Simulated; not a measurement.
# Bi2Pd6Al2, r2SCAN: a self-consistent calculation at fixed positions

Program: an electronic-structure code (development build), plane waves with its own PAW datasets. The cell is a known structure type with other elements put in, at an estimated volume. It was generated, and needn't be a real material.

## Input

Lengths are in Å, energies in eV and positions fractional. Keys for the starting density, mixing and convergence are left out.

```yaml
crystal:
  lattice:
    - [2.964944, 5.135428, 0.0]
    - [-2.964944, 5.135428, 0.0]
    - [0.0, -3.423619, 4.924916]
  atoms:
    - { symbol: Bi, position: [0.0, 0.0, 0.0] }
    - { symbol: Bi, position: [0.5, 0.5, 0.5] }
    - { symbol: Pd, position: [0.4907, 0.4354, 0.8743] }
    - { symbol: Pd, position: [0.9482, 0.4907, 0.8743] }
    - { symbol: Pd, position: [0.4354, 0.9482, 0.8743] }
    - { symbol: Pd, position: [0.4482, 0.9354, 0.3743] }
    - { symbol: Pd, position: [0.9354, 0.9907, 0.3743] }
    - { symbol: Pd, position: [0.9907, 0.4482, 0.3743] }
    - { symbol: Al, position: [0.2222, 0.2222, 0.6666] }
    - { symbol: Al, position: [0.7222, 0.7222, 0.1666] }
kpoints:
  mp_grid: { grid: [4, 4, 4], shift: [0.0, 0.0, 0.0] }
magnetization:
  spin_polarized: false
scf:
  occupations: { method: fermi_dirac }
  lower_state_search: "off"
hamiltonian:
  pseudopotentials: { kind: paw }
  xc: r2scan
basis:
  ecutwfc: 500
```

## Result

- Free energy: -67809.8215 eV per cell, -6780.9821 eV per atom (its zero depends on the PAW datasets)
- Energy extrapolated to zero smearing: -67809.7748 eV per cell
- Valence electrons: 144
- k-points at the start of the run: 13
- Spin: not polarised

Electrons near each atom are the smooth valence density's integral over a sphere (radii in Å: Bi 1.40, Pd 1.40, Al 1.40). The spheres may overlap, only waves up to 11 Å⁻¹ are summed, and the values aren't ionic charges.

| Atom | Electrons |
|---|---|
| Bi 1 | 13.18 |
| Bi 2 | 13.18 |
| Pd 3 | 17.90 |
| Pd 4 | 17.90 |
| Pd 5 | 17.90 |
| Pd 6 | 17.90 |
| Pd 7 | 17.90 |
| Pd 8 | 17.90 |
| Al 9 | 5.00 |
| Al 10 | 5.00 |

Long-wave Fourier components of the smooth valence density, as its integral over the cell times exp(-iG·r), in electrons:

| h k l | d, Å | Re | Im |
|---|---|---|---|
| 0 1 -1 | 4.217 | -3.79 | 17.9 |
| 1 1 0 | 4.217 | -3.79 | -17.9 |
| 1 0 -1 | 4.217 | -3.79 | 17.9 |
| 0 1 1 | 2.999 | 2.92 | -17.6 |
| 1 0 1 | 2.999 | 2.92 | -17.6 |
| 1 1 -2 | 2.999 | 2.92 | 17.6 |
| 1 2 -1 | 2.965 | -6.99 | 0.00 |
| 1 -1 0 | 2.965 | -6.99 | 0.00 |
| 2 1 -1 | 2.965 | -6.99 | 0.00 |
| 1 -1 1 | 2.540 | 9.78 | -9.66 |
| 1 2 0 | 2.540 | 9.78 | -9.66 |
| 1 2 -2 | 2.540 | -9.78 | -9.66 |
| 1 -1 -1 | 2.540 | -9.78 | -9.66 |
| 2 1 -2 | 2.540 | 9.78 | 9.66 |

This state isn't known to be the ground state.
